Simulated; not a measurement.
# F6CoSn, r2SCAN +U: a self-consistent calculation at fixed positions

Program: an electronic-structure code (development build), plane waves with its own PAW datasets. The cell is strained, with displaced atoms. It was generated, and needn't be a real material.

## Input

Lengths are in Å, energies in eV and positions fractional. Keys for the starting density, mixing and convergence are left out.

```yaml
crystal:
  lattice:
    - [5.309545, -0.013493, 0.065407]
    - [-2.666458, 4.625075, -0.029653]
    - [0.066084, -3.075743, 4.685918]
  atoms:
    - { symbol: F, position: [0.397953, 0.210406, 0.25524] }
    - { symbol: F, position: [0.039927, 0.456212, 0.270534] }
    - { symbol: F, position: [0.791595, 0.844606, 0.259898] }
    - { symbol: F, position: [0.586616, 0.765848, 0.765712] }
    - { symbol: F, position: [0.978462, 0.555147, 0.741645] }
    - { symbol: F, position: [0.178907, 0.144396, 0.729991] }
    - { symbol: Co, position: [0.497387, 0.977341, 0.48009] }
    - { symbol: Sn, position: [0.018265, 0.034611, 0.035365] }
kpoints:
  mp_grid: { grid: [4, 5, 4], shift: [0.5, 0.5, 0.0] }
magnetization:
  spin_polarized: true
scf:
  occupations: { method: fermi_dirac, width: 0.0201 }
hamiltonian:
  pseudopotentials: { kind: paw }
  xc: r2scan
  hubbard:
    projectors: all-electron-ortho-atomic
    sites: [{ species: Co, l: d, u_eff: 5.42 }]
basis:
  ecutwfc: 500
```

## Result

- Free energy: -16028.6718 eV per cell, -2003.5840 eV per atom (its zero depends on the PAW datasets)
- Energy extrapolated to zero smearing: -16028.6718 eV per cell
- Valence electrons: 73
- k-points at the start of the run: 40
- Spin: collinear
- Total spin moment of the cell: about 3.0 μB

Electrons near each atom are the smooth valence density's integral over a sphere (radii in Å: F 0.96, Co 1.39, Sn 1.40). The spheres may overlap, only waves up to 11 Å⁻¹ are summed, and the values aren't ionic charges. The spin moments are the program's own, from other spheres that don't overlap.

| Atom | Electrons | Spin moment, μB |
|---|---|---|
| F 1 | 6.76 | 0.01 |
| F 2 | 6.75 | 0.01 |
| F 3 | 6.74 | 0.01 |
| F 4 | 6.69 | 0.01 |
| F 5 | 6.68 | 0.01 |
| F 6 | 6.68 | 0.01 |
| Co 7 | 15.34 | 2.75 |
| Sn 8 | 12.66 | 0.00 |

Eigenvalues of the Hubbard occupation matrices (spin up; spin down):

- Co 7 3d: 1.00 1.00 1.00 1.00 1.00; 0.01 0.03 0.04 1.00 1.00

Long-wave Fourier components of the smooth valence density, as the integral over the cell of the density times exp(-iG·r), in electrons:

| h k l | d, Å | Re | Im |
|---|---|---|---|
| 0 0 1 | 4.687 | -5.98 | -3.93 |
| 1 0 0 | 4.394 | 2.31 | -2.18 |
| 0 1 -1 | 4.386 | 2.55 | 1.58 |
| 1 -1 0 | 4.356 | 2.34 | 3.61 |
| 1 -1 1 | 3.894 | 21.0 | -0.32 |
| 0 1 0 | 3.862 | 20.2 | 0.77 |
| 1 0 -1 | 3.806 | 18.5 | -0.50 |
| 1 0 1 | 2.822 | 19.3 | 0.75 |
| 0 1 -2 | 2.795 | 22.9 | 0.71 |
| 1 -1 -1 | 2.768 | 20.2 | -0.33 |
| 1 -2 1 | 2.669 | 6.39 | -1.61 |
| 1 1 -1 | 2.657 | 5.51 | -2.73 |
| 2 -1 0 | 2.654 | 3.04 | -0.79 |
| 1 -1 2 | 2.424 | -11.2 | -4.79 |

This state isn't known to be the ground state.
